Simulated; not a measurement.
# LaSn3, r2SCAN0: a self-consistent calculation at fixed positions

Program: an electronic-structure code (development build), plane waves with its own PAW datasets. The cell is a known structure type with other elements put in, at an estimated volume. It was generated, and needn't be a real material.

## Input

Lengths are in Å, energies in eV and positions fractional. Keys for the starting density, mixing and convergence are left out.

```yaml
crystal:
  lattice:
    - [4.897021, 0.0, 0.0]
    - [0.0, 4.897021, 0.0]
    - [0.0, 0.0, 4.897021]
  atoms:
    - { symbol: La, position: [0.0, 0.0, 0.0] }
    - { symbol: Sn, position: [0.0, 0.5, 0.5] }
    - { symbol: Sn, position: [0.5, 0.0, 0.5] }
    - { symbol: Sn, position: [0.5, 0.5, 0.0] }
kpoints:
  mp_grid: { grid: [2, 2, 2], shift: [0, 0, 0] }
magnetization:
  spin_polarized: false
scf:
  occupations: { method: fermi_dirac }
hamiltonian:
  pseudopotentials: { kind: paw }
  xc: r2scan0
basis:
  ecutwfc: 500
```

## Result

The hybrid ran on the mesh above. Its free energy and density were then corrected to a 4×4×4 mesh, by adding the change that an r2SCAN run showed between the two meshes.

- Free energy: -24382.1975 eV per cell, -6095.5494 eV per atom (its zero depends on the PAW datasets)
- Valence electrons: 53
- k-points at the start of the run: 4
- Spin: not polarised

Electrons near each atom are the smooth valence density's integral over a sphere (radii in Å: La 1.40, Sn 1.40). The spheres may overlap, only waves up to 11 Å⁻¹ are summed, and the values aren't ionic charges.

| Atom | Electrons |
|---|---|
| La 1 | 8.11 |
| Sn 2 | 12.13 |
| Sn 3 | 12.13 |
| Sn 4 | 12.13 |

Long-wave Fourier components of the smooth valence density, as its integral over the cell times exp(-iG·r), in electrons:

| h k l | d, Å | Re | Im |
|---|---|---|---|
| 0 0 1 | 4.897 | -3.99 | 0.00 |
| 0 1 0 | 4.897 | -3.99 | 0.00 |
| 1 0 0 | 4.897 | -3.99 | 0.00 |
| 0 1 1 | 3.463 | -4.32 | 0.00 |
| 0 1 -1 | 3.463 | -4.32 | 0.00 |
| 1 0 1 | 3.463 | -4.32 | 0.00 |
| 1 0 -1 | 3.463 | -4.32 | 0.00 |
| 1 1 0 | 3.463 | -4.32 | 0.00 |
| 1 -1 0 | 3.463 | -4.32 | 0.00 |
| 1 1 1 | 2.827 | 26.6 | 0.00 |
| 1 1 -1 | 2.827 | 26.6 | 0.00 |
| 1 -1 1 | 2.827 | 26.6 | 0.00 |
| 1 -1 -1 | 2.827 | 26.6 | 0.00 |
| 0 0 2 | 2.449 | 22.5 | 0.00 |

This state isn't known to be the ground state.
